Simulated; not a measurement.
# CsCrP2S7, a composed functional: a self-consistent calculation at fixed positions

Program: an electronic-structure code (development build), plane waves with its own PAW datasets. The cell is strained, with displaced atoms. It was generated, and needn't be a real material.

## Input

Lengths are in Å, energies in eV and positions fractional. Keys for the starting density, mixing and convergence are left out.

```yaml
crystal:
  lattice:
    - [4.099659, 4.730857, 0.058325]
    - [4.388512, -4.99068, 0.143887]
    - [0.721721, 0.033062, -6.676539]
  atoms:
    - { symbol: Cs, position: [0.863284, 0.119464, 0.008164] }
    - { symbol: Cr, position: [0.484847, 0.493879, 0.49489] }
    - { symbol: P, position: [0.939966, 0.641851, 0.582092] }
    - { symbol: P, position: [0.342972, 0.044473, 0.394352] }
    - { symbol: S, position: [0.668895, 0.639835, 0.747211] }
    - { symbol: S, position: [0.348272, 0.334378, 0.221773] }
    - { symbol: S, position: [0.851822, 0.505581, 0.329828] }
    - { symbol: S, position: [0.480153, 0.160815, 0.665136] }
    - { symbol: S, position: [0.18128, 0.548637, 0.700902] }
    - { symbol: S, position: [0.425863, 0.805423, 0.277246] }
    - { symbol: S, position: [0.997094, 0.994329, 0.489727] }
kpoints:
  mp_grid: { grid: [3, 3, 3], shift: [0.0, 0.5, 0.0] }
magnetization:
  spin_polarized: false
scf:
  occupations: { method: fermi_dirac }
  lower_state_search: "off"
hamiltonian:
  pseudopotentials: { kind: paw }
  xc: { exchange: { rpw86: 0.24, pbe: 0.76 }, correlation: pbe }
basis:
  ecutwfc: 420
```

## Result

- Free energy: -16927.3732 eV per cell, -1538.8521 eV per atom (its zero depends on the PAW datasets)
- Energy extrapolated to zero smearing: -16927.2236 eV per cell
- Valence electrons: 75
- k-points at the start of the run: 14
- Spin: not polarised

Electrons near each atom are the smooth valence density's integral over a sphere (radii in Å: Cs 1.40, Cr 1.40, P 1.39, S 1.32). The spheres may overlap, only waves up to 11 Å⁻¹ are summed, and the values aren't ionic charges.

| Atom | Electrons |
|---|---|
| Cs 1 | 6.69 |
| Cr 2 | 13.52 |
| P 3 | 5.68 |
| P 4 | 5.27 |
| S 5 | 5.58 |
| S 6 | 5.33 |
| S 7 | 5.44 |
| S 8 | 5.30 |
| S 9 | 5.62 |
| S 10 | 5.55 |
| S 11 | 5.31 |

Long-wave Fourier components of the smooth valence density, as its integral over the cell times exp(-iG·r), in electrons:

| h k l | d, Å | Re | Im |
|---|---|---|---|
| 0 0 1 | 6.691 | -24.1 | -1.75 |
| 0 1 0 | 6.577 | -12.5 | -1.37 |
| 1 0 0 | 6.187 | -11.2 | -0.86 |
| 1 -1 0 | 4.854 | 12.1 | -2.43 |
| 0 1 1 | 4.825 | 9.50 | -8.16 |
| 1 0 1 | 4.714 | 6.45 | 7.95 |
| 0 1 -1 | 4.566 | 14.8 | -1.64 |
| 1 0 -1 | 4.388 | 13.7 | 3.11 |
| 1 1 0 | 4.224 | 7.14 | 1.65 |
| 1 -1 1 | 3.958 | -9.39 | 10.3 |
| 1 -1 -1 | 3.900 | -10.2 | 9.53 |
| 1 1 1 | 3.716 | -10.9 | -2.16 |
| 1 1 -1 | 3.443 | 1.05 | 0.40 |
| 0 0 2 | 3.346 | 3.54 | -1.18 |

This state isn't known to be the ground state.
